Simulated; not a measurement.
# Cu2F8Na4, PBE +U: a self-consistent calculation at fixed positions

Program: an electronic-structure code (development build), plane waves with its own PAW datasets. The cell matches entry 7222943 of the Crystallography Open Database, at 1.040 times its volume per atom.

## Input

Lengths are in Å, energies in eV and positions fractional. Keys for the starting density, mixing and convergence are left out.

```yaml
crystal:
  lattice:
    - [3.30974375, 0.0, 0.0]
    - [0.0, 9.49259227, 0.0]
    - [-0.24699988, 0.0, 5.68005519]
  atoms:
    - { symbol: Cu, position: [0.0, 0.0, 0.0], spin: 1.0 }
    - { symbol: Cu, position: [0.0, 0.5, 0.5], spin: -1.0 }
    - { symbol: F, position: [0.5671, 0.45, 0.268], spin: 0.0 }
    - { symbol: F, position: [0.4329, 0.95, 0.232], spin: 0.0 }
    - { symbol: F, position: [0.4329, 0.55, 0.732], spin: 0.0 }
    - { symbol: F, position: [0.5671, 0.05, 0.768], spin: 0.0 }
    - { symbol: Na, position: [0.5137, 0.1825, 0.423], spin: 0.0 }
    - { symbol: Na, position: [0.4863, 0.6825, 0.077], spin: 0.0 }
    - { symbol: Na, position: [0.4863, 0.8175, 0.577], spin: 0.0 }
    - { symbol: Na, position: [0.5137, 0.3175, 0.923], spin: 0.0 }
    - { symbol: F, position: [0.0073, 0.1881, 0.1283], spin: 0.0 }
    - { symbol: F, position: [0.9927, 0.6881, 0.3717], spin: 0.0 }
    - { symbol: F, position: [0.9927, 0.8119, 0.8717], spin: 0.0 }
    - { symbol: F, position: [0.0073, 0.3119, 0.6283], spin: 0.0 }
kpoints:
  mp_grid: { grid: [5, 2, 3], shift: [0.0, 0.0, 0.5] }
magnetization:
  spin_polarized: true
scf:
  occupations: { method: fermi_dirac }
hamiltonian:
  pseudopotentials: { kind: paw }
  xc: pbe
  hubbard:
    projectors: all-electron-ortho-atomic
    sites: [{ species: Cu, l: d, u_eff: 6.05 }]
basis:
  ecutwfc: 420
```

## Result

- Free energy: -25670.5731 eV per cell, -1833.6124 eV per atom (its zero depends on the PAW datasets)
- Energy extrapolated to zero smearing: -25670.5731 eV per cell
- Valence electrons: 130
- k-points at the start of the run: 16
- Spin: collinear
- Total spin moment of the cell: about 0.0 μB

Electrons near each atom are the smooth valence density's integral over a sphere (radii in Å: Cu 1.40, F 0.96, Na 1.40). The spheres may overlap, only waves up to 11 Å⁻¹ are summed, and the values aren't ionic charges. The spin moments are the program's own, from other spheres that don't overlap.

| Atom | Electrons | Spin moment, μB |
|---|---|---|
| Cu 1 | 18.75 | 0.78 |
| Cu 2 | 18.75 | -0.78 |
| F 3 | 6.70 | -0.05 |
| F 4 | 6.70 | 0.05 |
| F 5 | 6.70 | -0.05 |
| F 6 | 6.70 | 0.05 |
| Na 7 | 8.33 | 0.00 |
| Na 8 | 8.33 | 0.00 |
| Na 9 | 8.33 | 0.00 |
| Na 10 | 8.33 | 0.00 |
| F 11 | 6.73 | 0.05 |
| F 12 | 6.73 | -0.05 |
| F 13 | 6.73 | 0.05 |
| F 14 | 6.73 | -0.05 |

Long-wave Fourier components of the smooth valence density, as its integral over the cell times exp(-iG·r), in electrons:

| h k l | d, Å | Re | Im |
|---|---|---|---|
| 0 1 1 | 4.874 | 31.8 | 0.00 |
| 0 1 -1 | 4.874 | 31.8 | 0.00 |
| 0 2 0 | 4.746 | 15.3 | 0.00 |
| 0 2 1 | 3.642 | -8.09 | 0.00 |
| 0 2 -1 | 3.642 | 8.09 | 0.00 |
| 1 0 0 | 3.307 | 4.22 | 0.00 |
| 1 1 0 | 3.123 | 4.03 | 0.00 |
| 1 -1 0 | 3.123 | -4.03 | 0.00 |
| 0 0 2 | 2.840 | 21.0 | 0.00 |
| 1 1 -1 | 2.785 | 48.7 | 0.00 |
| 1 -1 -1 | 2.785 | 48.7 | 0.00 |
| 0 3 1 | 2.764 | 37.5 | 0.00 |
| 0 3 -1 | 2.764 | 37.5 | 0.00 |
| 0 1 2 | 2.721 | 1.38 | 0.00 |

This state isn't known to be the ground state.
